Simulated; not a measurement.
# RbZn4As3Si, r2SCANh: a self-consistent calculation at fixed positions

Program: an electronic-structure code (development build), plane waves with its own PAW datasets. The cell is a crystal's, with a point defect. It was generated, and needn't be a real material.

## Input

Lengths are in Å, energies in eV and positions fractional. Keys for the starting density, mixing and convergence are left out.

```yaml
crystal:
  lattice:
    - [4.326337, 0.028086, -0.002396]
    - [0.028086, 4.295745, -0.034893]
    - [-0.005949, -0.086618, 10.794234]
  atoms:
    - { symbol: Rb, position: [0.022117, 0.948557, 0.484784] }
    - { symbol: Zn, position: [0.002015, 0.47696, 0.147949] }
    - { symbol: Zn, position: [0.50813, 0.970486, 0.170871] }
    - { symbol: Zn, position: [0.041592, 0.534722, 0.848236] }
    - { symbol: Zn, position: [0.518643, 0.963041, 0.840079] }
    - { symbol: As, position: [0.543082, 0.476306, 0.2902] }
    - { symbol: As, position: [0.468682, 0.512021, 0.711488] }
    - { symbol: As, position: [0.017829, 0.001756, 0.013618] }
    - { symbol: Si, position: [0.685161, 0.415354, 0.994743] }
kpoints:
  mp_grid: { grid: [3, 3, 1], shift: [0, 0, 0] }
magnetization:
  spin_polarized: false
scf:
  occupations: { method: gaussian, width: 0.0163 }
hamiltonian:
  pseudopotentials: { kind: paw }
  xc: r2scanh
basis:
  ecutwfc: 500
```

## Result

The hybrid ran on the mesh above. Its free energy and density were then corrected to a 4×4×2 mesh, by adding the change that an r2SCAN run showed between the two meshes.

- Free energy: -31808.6661 eV per cell, -3534.2962 eV per atom (its zero depends on the PAW datasets)
- Valence electrons: 106
- k-points at the start of the run: 5
- Spin: not polarised

Electrons near each atom are the smooth valence density's integral over a sphere (radii in Å: Rb 1.40, Zn 1.40, As 1.40, Si 1.40). The spheres may overlap, only waves up to 11 Å⁻¹ are summed, and the values aren't ionic charges.

| Atom | Electrons |
|---|---|
| Rb 1 | 7.43 |
| Zn 2 | 11.52 |
| Zn 3 | 11.22 |
| Zn 4 | 11.47 |
| Zn 5 | 11.21 |
| As 6 | 14.11 |
| As 7 | 14.08 |
| As 8 | 14.30 |
| Si 9 | 3.68 |

Long-wave Fourier components of the smooth valence density, as its integral over the cell times exp(-iG·r), in electrons:

| h k l | d, Å | Re | Im |
|---|---|---|---|
| 0 0 1 | 10.793 | 28.1 | -2.11 |
| 0 0 2 | 5.397 | -17.6 | 0.04 |
| 1 0 0 | 4.326 | -7.03 | -0.33 |
| 0 1 0 | 4.295 | -8.70 | 4.54 |
| 1 0 -1 | 4.017 | 6.01 | 1.85 |
| 1 0 1 | 4.014 | 19.0 | -1.14 |
| 0 1 -1 | 4.013 | 14.4 | 1.87 |
| 0 1 1 | 3.969 | 3.44 | -2.42 |
| 0 0 3 | 3.598 | -12.9 | -3.08 |
| 0 1 -2 | 3.387 | 32.4 | -0.24 |
| 1 0 -2 | 3.377 | 37.5 | 0.95 |
| 1 0 2 | 3.374 | 35.4 | -3.15 |
| 0 1 2 | 3.334 | 26.9 | -1.26 |
| 1 1 0 | 3.068 | 2.68 | -0.54 |

This state isn't known to be the ground state.
